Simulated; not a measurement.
# NdP2Ni2, PBE: a self-consistent calculation at fixed positions

Program: an electronic-structure code (development build), plane waves with its own PAW datasets. The cell is strained, with displaced atoms. It was generated, and needn't be a real material.

## Input

Lengths are in Å, energies in eV and positions fractional. Keys for the starting density, mixing and convergence are left out.

```yaml
crystal:
  lattice:
    - [-0.005208, 3.890166, 0.000228]
    - [3.91586, -0.005208, -0.00598]
    - [1.962502, 1.942205, -4.746315]
  atoms:
    - { symbol: Nd, position: [0.981255, 0.989007, 0.035151] }
    - { symbol: P, position: [0.407565, 0.39497, 0.267751] }
    - { symbol: P, position: [0.58648, 0.595911, 0.795137] }
    - { symbol: Ni, position: [0.883062, 0.165424, 0.446452] }
    - { symbol: Ni, position: [0.226393, 0.734697, 0.548525] }
kpoints:
  mp_grid: { grid: [5, 5, 4], shift: [0.5, 0.5, 0.5] }
magnetization:
  spin_polarized: false
scf:
  occupations: { method: fermi_dirac }
  lower_state_search: "off"
hamiltonian:
  pseudopotentials: { kind: paw }
  xc: pbe
basis:
  ecutwfc: 420
```

## Result

- Free energy: -20524.0962 eV per cell, -4104.8192 eV per atom (its zero depends on the PAW datasets)
- Energy extrapolated to zero smearing: -20523.8326 eV per cell
- Valence electrons: 60
- k-points at the start of the run: 50
- Spin: not polarised

Electrons near each atom are the smooth valence density's integral over a sphere (radii in Å: Nd 1.40, P 1.39, Ni 1.38). The spheres may overlap, only waves up to 11 Å⁻¹ are summed, and the values aren't ionic charges.

| Atom | Electrons |
|---|---|
| Nd 1 | 11.76 |
| P 2 | 5.39 |
| P 3 | 4.96 |
| Ni 4 | 18.45 |
| Ni 5 | 18.22 |

Long-wave Fourier components of the smooth valence density, as its integral over the cell times exp(-iG·r), in electrons:

| h k l | d, Å | Re | Im |
|---|---|---|---|
| 0 0 1 | 4.743 | -19.9 | -2.81 |
| 0 1 1 | 3.623 | -9.55 | -5.61 |
| 0 1 0 | 3.616 | 10.1 | 2.41 |
| 1 0 0 | 3.599 | 17.0 | -3.84 |
| 1 0 1 | 3.599 | 0.31 | 1.33 |
| 1 -1 0 | 2.764 | -6.95 | 12.4 |
| 1 1 1 | 2.756 | -17.6 | -0.21 |
| 0 1 2 | 2.464 | 23.3 | 4.02 |
| 0 1 -1 | 2.457 | 8.06 | 2.38 |
| 1 0 -1 | 2.454 | -11.2 | 8.12 |
| 1 0 2 | 2.454 | 2.52 | -0.97 |
| 1 -1 -1 | 2.390 | 14.2 | -6.38 |
| 1 -1 1 | 2.385 | 22.2 | -14.1 |
| 1 1 2 | 2.385 | 26.4 | -0.99 |

This state isn't known to be the ground state.
